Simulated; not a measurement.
# Ni6V2, a composed functional: a self-consistent calculation at fixed positions

Program: an electronic-structure code (development build), plane waves with its own PAW datasets. The cell is a crystal's, with a point defect. It was generated, and needn't be a real material.

## Input

Lengths are in Å, energies in eV and positions fractional. Keys for the starting density, mixing and convergence are left out.

```yaml
crystal:
  lattice:
    - [-1.733854, 5.169088, 3.536696]
    - [3.453598, -0.003504, -0.001763]
    - [1.726845, 1.712234, -3.524253]
  atoms:
    - { symbol: Ni, position: [0.344802, 0.253211, 0.859786] }
    - { symbol: V, position: [0.863413, 0.245452, 0.338344] }
    - { symbol: Ni, position: [0.13618, 0.710834, 0.671085] }
    - { symbol: Ni, position: [0.590989, 0.782069, 0.07752] }
    - { symbol: Ni, position: [0.270773, 0.515422, 0.282739] }
    - { symbol: Ni, position: [0.739513, 0.437231, 0.772178] }
    - { symbol: Ni, position: [0.998158, 0.952353, 0.011846] }
    - { symbol: V, position: [0.497214, 0.037299, 0.468583] }
kpoints:
  mp_grid: { grid: [3, 6, 5], shift: [0.5, 0.5, 0.0] }
magnetization:
  spin_polarized: false
scf:
  occupations: { method: fermi_dirac }
  lower_state_search: "off"
hamiltonian:
  pseudopotentials: { kind: paw }
  xc: { exchange: slater, correlation: pbe }
basis:
  ecutwfc: 420
```

## Result

- Free energy: -40132.6431 eV per cell, -5016.5804 eV per atom (its zero depends on the PAW datasets)
- Energy extrapolated to zero smearing: -40132.4942 eV per cell
- Valence electrons: 134
- k-points at the start of the run: 45
- Spin: not polarised

Electrons near each atom are the smooth valence density's integral over a sphere (radii in Å: Ni 1.38, V 1.40). The spheres may overlap, only waves up to 11 Å⁻¹ are summed, and the values aren't ionic charges.

| Atom | Electrons |
|---|---|
| Ni 1 | 18.53 |
| V 2 | 12.70 |
| Ni 3 | 18.30 |
| Ni 4 | 18.46 |
| Ni 5 | 18.44 |
| Ni 6 | 18.34 |
| Ni 7 | 18.20 |
| V 8 | 12.97 |

Long-wave Fourier components of the smooth valence density, as the integral over the cell of the density times exp(-iG·r), in electrons:

| h k l | d, Å | Re | Im |
|---|---|---|---|
| 1 0 0 | 6.193 | -3.03 | -8.60 |
| 0 0 1 | 3.876 | 15.0 | 6.66 |
| 1 0 -1 | 3.526 | 0.03 | 1.81 |
| 1 -1 -1 | 3.103 | -6.40 | 3.21 |
| 0 1 0 | 3.100 | -5.64 | 2.72 |
| 2 0 0 | 3.097 | -7.27 | -2.61 |
| 1 0 1 | 3.088 | -0.15 | 10.1 |
| 1 -1 0 | 3.016 | -0.94 | -0.49 |
| 0 1 1 | 3.013 | 14.2 | -0.23 |
| 2 0 -1 | 2.614 | 1.40 | 8.09 |
| 2 -1 -1 | 2.585 | 0.53 | -6.19 |
| 1 1 0 | 2.580 | 7.02 | 10.3 |
| 2 -1 0 | 2.440 | 2.93 | -14.6 |
| 1 1 1 | 2.435 | -0.62 | -6.30 |

This state isn't known to be the ground state. Spin polarisation was switched off, and a magnetic state may lie much lower.
